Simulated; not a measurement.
# NdO3V, PBE with spin-orbit coupling: a self-consistent calculation at fixed positions

Program: an electronic-structure code (development build), plane waves with its own PAW datasets. The cell matches entry 4124859 of the Crystallography Open Database, at 0.993 times its volume per atom.

## Input

Lengths are in Å, energies in eV and positions fractional. Keys for the starting density, mixing and convergence are left out.

```yaml
crystal:
  lattice:
    - [3.881216, 0.0, 0.0]
    - [0.0, 3.881216, 0.0]
    - [0.0, 0.0, 3.881216]
  atoms:
    - { symbol: Nd, position: [0.0, 0.0, 0.0] }
    - { symbol: O, position: [0.5, 0.5, 0.0] }
    - { symbol: O, position: [0.0, 0.5, 0.5] }
    - { symbol: O, position: [0.5, 0.0, 0.5] }
    - { symbol: V, position: [0.5, 0.5, 0.5] }
kpoints:
  mp_grid: { grid: [5, 5, 5], shift: [0.0, 0.0, 0.0] }
magnetization:
  noncollinear: true
  spin_orbit: true
scf:
  occupations: { method: fermi_dirac }
hamiltonian:
  pseudopotentials: { kind: paw_fr }
  xc: pbe
basis:
  ecutwfc: 420
```

## Result

- Free energy: -11958.2168 eV per cell, -2391.6434 eV per atom (its zero depends on the PAW datasets)
- Energy extrapolated to zero smearing: -11957.9852 eV per cell
- Valence electrons: 45
- k-points at the start of the run: 10
- Spin: spinor wavefunctions, with every site's spin moment under 0.01 μB

Electrons near each atom are the smooth valence density's integral over a sphere (radii in Å: Nd 1.40, O 0.95, V 1.40). The spheres may overlap, only waves up to 11 Å⁻¹ are summed, and the values aren't ionic charges.

| Atom | Electrons |
|---|---|
| Nd 1 | 11.44 |
| O 2 | 5.72 |
| O 3 | 5.72 |
| O 4 | 5.72 |
| V 5 | 13.43 |

Long-wave Fourier components of the smooth valence density, as the integral over the cell of the density times exp(-iG·r), in electrons:

| h k l | d, Å | Re | Im |
|---|---|---|---|
| 0 0 1 | 3.881 | -6.18 | 0.00 |
| 0 1 0 | 3.881 | -6.18 | 0.00 |
| 1 0 0 | 3.881 | -6.18 | 0.00 |
| 0 1 1 | 2.744 | 9.36 | 0.00 |
| 0 1 -1 | 2.744 | 9.36 | 0.00 |
| 1 0 1 | 2.744 | 9.36 | 0.00 |
| 1 0 -1 | 2.744 | 9.36 | 0.00 |
| 1 1 0 | 2.744 | 9.36 | 0.00 |
| 1 -1 0 | 2.744 | 9.36 | 0.00 |
| 1 1 1 | 2.241 | 8.24 | 0.00 |
| 1 1 -1 | 2.241 | 8.24 | 0.00 |
| 1 -1 1 | 2.241 | 8.24 | 0.00 |
| 1 -1 -1 | 2.241 | 8.24 | 0.00 |
| 0 0 2 | 1.941 | 17.1 | 0.00 |

A later search on this cell and these settings reached a state 303 meV per atom lower, so the state above isn't the ground state. An open f shell has many self-consistent states, and a run often ends in a higher one.
